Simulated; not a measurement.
# Sr2Nb2O6, PBE: a self-consistent calculation at fixed positions

Program: an electronic-structure code (development build), plane waves with its own PAW datasets. The cell is a known structure type with other elements put in, then strained and with its atoms displaced. It was generated, and needn't be a real material.

## Input

Lengths are in Å, energies in eV and positions fractional. Keys for the starting density, mixing and convergence are left out.

```yaml
crystal:
  lattice:
    - [-2.896904, 4.029773, 2.871379]
    - [5.766561, -0.00588, -0.018881]
    - [2.888593, 4.04273, -2.897931]
  atoms:
    - { symbol: Sr, position: [0.236256, 0.994323, 0.241662] }
    - { symbol: Sr, position: [0.757427, 0.992327, 0.74083] }
    - { symbol: Nb, position: [0.531563, 0.507557, 0.507212] }
    - { symbol: Nb, position: [0.994939, 0.515157, 0.994533] }
    - { symbol: O, position: [0.723408, 0.4831, 0.769144] }
    - { symbol: O, position: [0.279849, 0.54582, 0.201766] }
    - { symbol: O, position: [0.245336, 0.522311, 0.712073] }
    - { symbol: O, position: [0.760568, 0.993896, 0.262364] }
    - { symbol: O, position: [0.790596, 0.499193, 0.267263] }
    - { symbol: O, position: [0.224261, 0.003383, 0.728314] }
kpoints:
  mp_grid: { grid: [4, 5, 4], shift: [0.5, 0.0, 0.0] }
magnetization:
  spin_polarized: false
scf:
  occupations: { method: fermi_dirac }
  lower_state_search: "off"
hamiltonian:
  pseudopotentials: { kind: paw }
  xc: pbe
basis:
  ecutwfc: 420
```

## Result

- Free energy: -19610.2203 eV per cell, -1961.0220 eV per atom (its zero depends on the PAW datasets)
- Energy extrapolated to zero smearing: -19610.1677 eV per cell
- Valence electrons: 82
- k-points at the start of the run: 40
- Spin: not polarised

Electrons near each atom are the smooth valence density's integral over a sphere (radii in Å: Sr 1.40, Nb 1.40, O 0.95). The spheres may overlap, only waves up to 11 Å⁻¹ are summed, and the values aren't ionic charges.

| Atom | Electrons |
|---|---|
| Sr 1 | 8.02 |
| Sr 2 | 8.03 |
| Nb 3 | 12.06 |
| Nb 4 | 12.07 |
| O 5 | 5.84 |
| O 6 | 5.70 |
| O 7 | 5.68 |
| O 8 | 5.73 |
| O 9 | 5.79 |
| O 10 | 5.75 |

Long-wave Fourier components of the smooth valence density, as its integral over the cell times exp(-iG·r), in electrons:

| h k l | d, Å | Re | Im |
|---|---|---|---|
| 0 0 1 | 4.698 | -0.80 | 0.78 |
| 1 -1 0 | 4.697 | 0.00 | -2.36 |
| 0 1 1 | 4.688 | -0.04 | -0.33 |
| 1 0 0 | 4.669 | 1.95 | 1.96 |
| 1 -1 -1 | 4.085 | -15.3 | -1.99 |
| 0 1 0 | 4.058 | -15.1 | 3.53 |
| 1 0 1 | 4.036 | 14.5 | -3.00 |
| 1 -2 -1 | 2.883 | 12.7 | 0.86 |
| 0 1 2 | 2.876 | -13.1 | 0.49 |
| 1 0 -1 | 2.875 | 12.1 | -0.74 |
| 1 -1 1 | 2.871 | -12.6 | 1.84 |
| 2 -1 0 | 2.867 | -12.6 | -0.21 |
| 1 1 1 | 2.853 | -12.3 | 2.64 |
| 1 -2 -2 | 2.462 | 1.71 | 0.90 |

This state isn't known to be the ground state.
